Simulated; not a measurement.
# BaCo2Br2O8, a composed functional: a self-consistent calculation at fixed positions

Program: an electronic-structure code (development build), plane waves with its own PAW datasets. The cell is a known structure type with other elements put in, at an estimated volume. It was generated, and needn't be a real material.

## Input

Lengths are in Å, energies in eV and positions fractional. Keys for the starting density, mixing and convergence are left out.

```yaml
crystal:
  lattice:
    - [2.57338135, 4.45722636, 0.0]
    - [-2.57338135, 4.45722636, 0.0]
    - [-2.57338135, 1.48573909, 8.30907322]
  atoms:
    - { symbol: Ba, position: [0.5, 0.0, 0.5] }
    - { symbol: Co, position: [0.33117, 0.33766, 0.99351] }
    - { symbol: Co, position: [0.66883, 0.66234, 0.00649] }
    - { symbol: Br, position: [0.07358, 0.85284, 0.22074] }
    - { symbol: Br, position: [0.92642, 0.14716, 0.77926] }
    - { symbol: O, position: [0.138, 0.724, 0.414] }
    - { symbol: O, position: [0.862, 0.276, 0.586] }
    - { symbol: O, position: [0.06129, 0.20042, 0.15537] }
    - { symbol: O, position: [0.73829, 0.90592, 0.15537] }
    - { symbol: O, position: [0.35579, 0.58292, 0.15537] }
    - { symbol: O, position: [0.93871, 0.79958, 0.84463] }
    - { symbol: O, position: [0.26171, 0.09408, 0.84463] }
    - { symbol: O, position: [0.64421, 0.41708, 0.84463] }
kpoints:
  mp_grid: { grid: [4, 4, 2], shift: [0.0, 0.0, 0.0] }
magnetization:
  spin_polarized: false
scf:
  occupations: { method: fermi_dirac }
  lower_state_search: "off"
hamiltonian:
  pseudopotentials: { kind: paw }
  xc: { exchange: r2scan, correlation: pbe }
total_charge: -2
basis:
  ecutwfc: 500
```

## Result

- Free energy: -26316.6594 eV per cell, -2024.3584 eV per atom (its zero depends on the PAW datasets)
- Energy extrapolated to zero smearing: -26316.5401 eV per cell
- Valence electrons: 108
- k-points at the start of the run: 20
- Spin: not polarised

Electrons near each atom are the smooth valence density's integral over a sphere (radii in Å: Ba 1.40, Co 1.39, Br 1.40, O 0.95). The spheres may overlap, only waves up to 11 Å⁻¹ are summed, and the values aren't ionic charges.

| Atom | Electrons |
|---|---|
| Ba 1 | 7.36 |
| Co 2 | 16.44 |
| Co 3 | 16.44 |
| Br 4 | 9.47 |
| Br 5 | 9.47 |
| O 6 | 5.92 |
| O 7 | 5.92 |
| O 8 | 5.84 |
| O 9 | 5.84 |
| O 10 | 5.84 |
| O 11 | 5.84 |
| O 12 | 5.84 |
| O 13 | 5.84 |

Long-wave Fourier components of the smooth valence density, as its integral over the cell times exp(-iG·r), in electrons:

| h k l | d, Å | Re | Im |
|---|---|---|---|
| 0 0 1 | 8.309 | 36.0 | 0.00 |
| 0 1 1 | 4.388 | -2.96 | 0.00 |
| 1 0 0 | 4.388 | -2.96 | 0.00 |
| 1 1 0 | 4.388 | -2.96 | 0.00 |
| 0 1 0 | 4.197 | -3.87 | 0.00 |
| 1 1 1 | 4.197 | -3.87 | 0.00 |
| 1 0 -1 | 4.197 | -3.87 | 0.00 |
| 0 0 2 | 4.154 | 19.7 | 0.00 |
| 0 1 2 | 3.625 | -19.3 | 0.00 |
| 1 1 -1 | 3.625 | -19.3 | 0.00 |
| 1 0 1 | 3.625 | -19.3 | 0.00 |
| 0 1 -1 | 3.323 | -25.7 | 0.00 |
| 1 1 2 | 3.323 | -25.7 | 0.00 |
| 1 0 -2 | 3.323 | -25.7 | 0.00 |

This state isn't known to be the ground state.
